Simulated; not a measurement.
# Se4Mo2, r2SCAN +U: a self-consistent calculation at fixed positions

Program: an electronic-structure code (development build), plane waves with its own PAW datasets. The cell is strained, with displaced atoms. It was generated, and needn't be a real material.

## Input

Lengths are in Å, energies in eV and positions fractional. Keys for the starting density, mixing and convergence are left out.

```yaml
crystal:
  lattice:
    - [1.656717, 2.770206, 0.015739]
    - [-1.762154, 2.83108, -0.008752]
    - [0.096087, 0.015826, 12.860876]
  atoms:
    - { symbol: Se, position: [0.301287, 0.310609, 0.620152] }
    - { symbol: Se, position: [0.631637, 0.692919, 0.12382] }
    - { symbol: Se, position: [0.344164, 0.314166, 0.871982] }
    - { symbol: Se, position: [0.643254, 0.659675, 0.377778] }
    - { symbol: Mo, position: [0.308976, 0.334614, 0.252482] }
    - { symbol: Mo, position: [0.685013, 0.634276, 0.752613] }
kpoints:
  mp_grid: { grid: [6, 6, 2], shift: [0.0, 0.5, 0.5] }
magnetization:
  spin_polarized: true
scf:
  occupations: { method: methfessel_paxton, width: 0.243 }
hamiltonian:
  pseudopotentials: { kind: paw }
  xc: r2scan
  hubbard:
    projectors: all-electron-ortho-atomic
    sites: [{ species: Mo, l: d, u: 2.92, j: 0.62 }]
    double_counting: amf
basis:
  ecutwfc: 500
```

## Result

- Free energy: -31851.7777 eV per cell, -5308.6296 eV per atom (its zero depends on the PAW datasets)
- Energy extrapolated to zero smearing: -31851.7779 eV per cell
- Valence electrons: 92
- k-points at the start of the run: 36
- Spin: collinear, with every site's spin moment under 0.01 μB

Electrons near each atom are the smooth valence density's integral over a sphere (radii in Å: Se 1.40, Mo 1.40). The spheres may overlap, only waves up to 11 Å⁻¹ are summed, and the values aren't ionic charges.

| Atom | Electrons |
|---|---|
| Se 1 | 15.16 |
| Se 2 | 15.20 |
| Se 3 | 15.34 |
| Se 4 | 15.25 |
| Mo 5 | 12.81 |
| Mo 6 | 12.86 |

Long-wave Fourier components of the smooth valence density, as the integral over the cell of the density times exp(-iG·r), in electrons:

| h k l | d, Å | Re | Im |
|---|---|---|---|
| 0 0 1 | 12.860 | -0.64 | 0.14 |
| 0 0 2 | 6.430 | -23.0 | 0.78 |
| 0 0 3 | 4.287 | -1.69 | -0.41 |
| 0 0 4 | 3.215 | -28.8 | -2.82 |
| 0 1 0 | 2.965 | -26.9 | -1.62 |
| 0 1 -1 | 2.897 | -13.7 | 1.52 |
| 0 1 1 | 2.882 | 16.5 | 0.92 |
| 1 0 0 | 2.870 | -28.6 | -2.85 |
| 1 0 1 | 2.809 | 8.82 | 3.75 |
| 1 1 0 | 2.799 | -29.2 | -4.54 |
| 1 0 -1 | 2.793 | -12.8 | -1.75 |
| 1 1 1 | 2.737 | -11.2 | -1.02 |
| 1 1 -1 | 2.734 | 13.0 | 3.83 |
| 0 1 -2 | 2.704 | 6.79 | 3.39 |

This state isn't known to be the ground state.
